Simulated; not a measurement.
# Tb2Ni2Mg3, a composed functional: a self-consistent calculation at fixed positions

Program: an electronic-structure code (development build), plane waves with its own PAW datasets. The cell is disordered. It was generated, and needn't be a real material.

## Input

Lengths are in Å, energies in eV and positions fractional. Keys for the starting density, mixing and convergence are left out.

```yaml
crystal:
  lattice:
    - [5.040356, 0.144478, 0.145947]
    - [0.059781, 6.490612, -0.328281]
    - [-0.693268, -0.276618, 4.832224]
  atoms:
    - { symbol: Tb, position: [0.229349, 0.112324, 0.850713] }
    - { symbol: Tb, position: [0.505204, 0.386178, 0.445996] }
    - { symbol: Ni, position: [0.889627, 0.083946, 0.268848] }
    - { symbol: Ni, position: [0.966983, 0.4452, 0.165981] }
    - { symbol: Mg, position: [0.197779, 0.777567, 0.38688] }
    - { symbol: Mg, position: [0.54158, 0.654252, 0.992161] }
    - { symbol: Mg, position: [0.701211, 0.869551, 0.608351] }
kpoints:
  mp_grid: { grid: [4, 3, 4], shift: [0.0, 0.5, 0.0] }
magnetization:
  spin_polarized: false
scf:
  occupations: { method: cold, width: 0.1372 }
  lower_state_search: "off"
hamiltonian:
  pseudopotentials: { kind: paw }
  xc: { exchange: { b88: 0.64, rpbe: 0.36 }, correlation: pbe }
basis:
  ecutwfc: 420
```

## Result

- Free energy: -37393.7115 eV per cell, -5341.9588 eV per atom (its zero depends on the PAW datasets)
- Energy extrapolated to zero smearing: -37393.7680 eV per cell
- Valence electrons: 104
- k-points at the start of the run: 26
- Spin: not polarised

Electrons near each atom are the smooth valence density's integral over a sphere (radii in Å: Tb 1.40, Ni 1.38, Mg 1.40). The spheres may overlap, only waves up to 11 Å⁻¹ are summed, and the values aren't ionic charges.

| Atom | Electrons |
|---|---|
| Tb 1 | 16.90 |
| Tb 2 | 16.92 |
| Ni 3 | 17.46 |
| Ni 4 | 17.44 |
| Mg 5 | 9.18 |
| Mg 6 | 9.05 |
| Mg 7 | 9.10 |

Long-wave Fourier components of the smooth valence density, as its integral over the cell times exp(-iG·r), in electrons:

| h k l | d, Å | Re | Im |
|---|---|---|---|
| 0 1 0 | 6.460 | 1.39 | -12.9 |
| 1 0 0 | 5.010 | 6.81 | 1.15 |
| 0 0 1 | 4.831 | -3.76 | -22.4 |
| 0 1 -1 | 4.078 | 4.39 | -16.2 |
| 1 1 0 | 4.006 | 8.71 | -11.3 |
| 1 -1 0 | 3.913 | 13.4 | 6.02 |
| 1 0 -1 | 3.689 | -1.34 | 15.6 |
| 0 1 1 | 3.688 | -9.27 | 10.8 |
| 1 1 -1 | 3.347 | -25.1 | -6.90 |
| 1 0 1 | 3.299 | 23.7 | -26.3 |
| 0 2 0 | 3.230 | 11.6 | -0.38 |
| 1 -1 -1 | 3.077 | -14.8 | -13.1 |
| 1 -1 1 | 3.006 | 8.72 | 22.1 |
| 1 1 1 | 2.874 | -11.8 | -45.0 |

This state isn't known to be the ground state.
